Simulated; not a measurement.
# PtTl2Cl6Mg2Cr4O8, a composed functional: a self-consistent calculation at fixed positions

Program: an electronic-structure code (development build), plane waves with its own PAW datasets. The cell is a stack of two films. It was generated, and needn't be a real material.

## Input

Lengths are in Å, energies in eV and positions fractional. Keys for the starting density, mixing and convergence are left out.

```yaml
crystal:
  lattice:
    - [6.457858, 0.007257, 0.011303]
    - [3.235214, 5.613297, -0.003555]
    - [0.019819, -0.018642, 11.281189]
  atoms:
    - { symbol: Pt, position: [0.244971, 0.831243, 0.29473] }
    - { symbol: Tl, position: [0.584285, 0.146957, 0.437886] }
    - { symbol: Tl, position: [0.913141, 0.501485, 0.143009] }
    - { symbol: Cl, position: [0.410524, 0.97401, 0.158508] }
    - { symbol: Cl, position: [0.102008, 0.128591, 0.428493] }
    - { symbol: Cl, position: [0.095378, 0.669579, 0.43157] }
    - { symbol: Cl, position: [0.410867, 0.510605, 0.15955] }
    - { symbol: Cl, position: [0.566983, 0.667038, 0.431804] }
    - { symbol: Cl, position: [0.937002, 0.983114, 0.151675] }
    - { symbol: Mg, position: [0.043549, 0.934517, 0.85002] }
    - { symbol: Mg, position: [0.710144, 0.602544, 0.767919] }
    - { symbol: Cr, position: [0.206494, 0.103979, 0.627051] }
    - { symbol: Cr, position: [0.697475, 0.104082, 0.626326] }
    - { symbol: Cr, position: [0.384926, 0.2686, 0.812566] }
    - { symbol: Cr, position: [0.211777, 0.594203, 0.62725] }
    - { symbol: O, position: [0.220195, 0.120252, 0.903564] }
    - { symbol: O, position: [0.079194, 0.406551, 0.717484] }
    - { symbol: O, position: [0.041015, 0.925789, 0.704323] }
    - { symbol: O, position: [0.520674, 0.957347, 0.718163] }
    - { symbol: O, position: [0.691454, 0.10599, 0.902223] }
    - { symbol: O, position: [0.525682, 0.416559, 0.716889] }
    - { symbol: O, position: [0.230946, 0.565145, 0.90454] }
    - { symbol: O, position: [0.707455, 0.592791, 0.912884] }
kpoints:
  mp_grid: { grid: [3, 3, 2], shift: [0.5, 0.0, 0.5] }
magnetization:
  spin_polarized: false
scf:
  occupations: { method: fermi_dirac }
  lower_state_search: "off"
hamiltonian:
  pseudopotentials: { kind: paw }
  xc: { exchange: { b88: 0.48, rpw86: 0.52 }, correlation: pbe }
total_charge: 1
basis:
  ecutwfc: 420
```

## Result

- Free energy: -64134.6117 eV per cell, -2788.4614 eV per atom (its zero depends on the PAW datasets)
- Energy extrapolated to zero smearing: -64134.1820 eV per cell
- Valence electrons: 209
- k-points at the start of the run: 9
- Spin: not polarised

Electrons near each atom are the smooth valence density's integral over a sphere (radii in Å: Pt 1.40, Tl 1.40, Cl 1.28, Mg 1.40, Cr 1.40, O 0.95). The spheres may overlap, only waves up to 11 Å⁻¹ are summed, and the values aren't ionic charges.

| Atom | Electrons |
|---|---|
| Pt 1 | 17.17 |
| Tl 2 | 11.32 |
| Tl 3 | 11.07 |
| Cl 4 | 6.16 |
| Cl 5 | 6.37 |
| Cl 6 | 6.32 |
| Cl 7 | 6.14 |
| Cl 8 | 6.21 |
| Cl 9 | 6.15 |
| Mg 10 | 10.18 |
| Mg 11 | 10.18 |
| Cr 12 | 13.36 |
| Cr 13 | 13.59 |
| Cr 14 | 13.94 |
| Cr 15 | 13.35 |
| O 16 | 5.41 |
| O 17 | 5.63 |
| O 18 | 5.76 |
| O 19 | 5.62 |
| O 20 | 5.44 |
| O 21 | 5.65 |
| O 22 | 5.43 |
| O 23 | 5.48 |

Long-wave Fourier components of the smooth valence density, as its integral over the cell times exp(-iG·r), in electrons:

| h k l | d, Å | Re | Im |
|---|---|---|---|
| 0 0 1 | 11.281 | -17.2 | 38.8 |
| 0 0 2 | 5.641 | -35.2 | -3.95 |
| 0 1 0 | 5.610 | 15.4 | -2.39 |
| 1 1 0 | 5.602 | 10.8 | 11.2 |
| 1 0 0 | 5.591 | -3.23 | -29.3 |
| 0 1 -1 | 5.029 | -38.7 | 2.24 |
| 1 1 1 | 5.021 | -28.7 | -21.3 |
| 1 0 1 | 5.019 | 4.57 | 3.76 |
| 0 1 1 | 5.016 | 10.6 | 2.13 |
| 1 1 -1 | 5.015 | 11.9 | 2.57 |
| 1 0 -1 | 5.000 | 6.61 | 15.2 |
| 0 1 -2 | 3.984 | 6.60 | -13.2 |
| 1 0 2 | 3.980 | 3.91 | 3.92 |
| 1 1 2 | 3.978 | -2.00 | 14.4 |

This state isn't known to be the ground state.
